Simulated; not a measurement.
# O7As2Mg2, r2SCAN: a self-consistent calculation at fixed positions

Program: an electronic-structure code (development build), plane waves with its own PAW datasets. The cell matches entry 1528705 of the Crystallography Open Database, at 1.033 times its volume per atom.

## Input

Lengths are in Å, energies in eV and positions fractional. Keys for the starting density, mixing and convergence are left out.

```yaml
crystal:
  lattice:
    - [3.328241, 4.300326, 0.0]
    - [3.328241, -4.300326, 0.0]
    - [1.154683, 0.0, -4.672863]
  atoms:
    - { symbol: O, position: [0.395, 0.065, 0.292] }
    - { symbol: O, position: [0.935, 0.605, 0.708] }
    - { symbol: O, position: [0.605, 0.935, 0.708] }
    - { symbol: O, position: [0.065, 0.395, 0.292] }
    - { symbol: As, position: [0.23, 0.23, 0.108] }
    - { symbol: As, position: [0.77, 0.77, 0.892] }
    - { symbol: O, position: [0.406, 0.406, 0.761] }
    - { symbol: O, position: [0.594, 0.594, 0.239] }
    - { symbol: O, position: [0.0, 0.0, 0.0] }
    - { symbol: Mg, position: [0.303, 0.697, 0.5] }
    - { symbol: Mg, position: [0.697, 0.303, 0.5] }
kpoints:
  mp_grid: { grid: [4, 4, 4], shift: [0.0, 0.0, 0.5] }
magnetization:
  spin_polarized: false
scf:
  occupations: { method: fermi_dirac }
  lower_state_search: "off"
hamiltonian:
  pseudopotentials: { kind: paw }
  xc: r2scan
basis:
  ecutwfc: 500
```

## Result

- Free energy: -17565.9042 eV per cell, -1596.9004 eV per atom (its zero depends on the PAW datasets)
- Energy extrapolated to zero smearing: -17565.9042 eV per cell
- Valence electrons: 92
- k-points at the start of the run: 20
- Spin: not polarised

Electrons near each atom are the smooth valence density's integral over a sphere (radii in Å: O 0.95, As 1.40, Mg 1.40). The spheres may overlap, only waves up to 11 Å⁻¹ are summed, and the values aren't ionic charges.

| Atom | Electrons |
|---|---|
| O 1 | 5.85 |
| O 2 | 5.85 |
| O 3 | 5.85 |
| O 4 | 5.85 |
| As 5 | 16.37 |
| As 6 | 16.37 |
| O 7 | 5.76 |
| O 8 | 5.76 |
| O 9 | 5.93 |
| Mg 10 | 9.41 |
| Mg 11 | 9.41 |

Long-wave Fourier components of the smooth valence density, as its integral over the cell times exp(-iG·r), in electrons:

| h k l | d, Å | Re | Im |
|---|---|---|---|
| 1 0 0 | 5.166 | -4.74 | 0.00 |
| 0 1 0 | 5.166 | -4.74 | 0.00 |
| 0 0 1 | 4.673 | 2.72 | 0.00 |
| 1 -1 0 | 4.300 | 16.3 | 0.00 |
| 1 0 1 | 3.853 | -6.71 | 0.00 |
| 0 1 1 | 3.853 | -6.71 | 0.00 |
| 1 1 0 | 3.231 | -15.3 | 0.00 |
| 0 1 -1 | 3.176 | 26.9 | 0.00 |
| 1 0 -1 | 3.176 | 26.9 | 0.00 |
| 1 -1 1 | 3.164 | 34.5 | 0.00 |
| 1 -1 -1 | 3.164 | 34.5 | 0.00 |
| 1 1 1 | 3.018 | -35.3 | 0.00 |
| 1 -2 0 | 2.621 | 8.67 | 0.00 |
| 2 -1 0 | 2.621 | 8.67 | 0.00 |

This state isn't known to be the ground state.
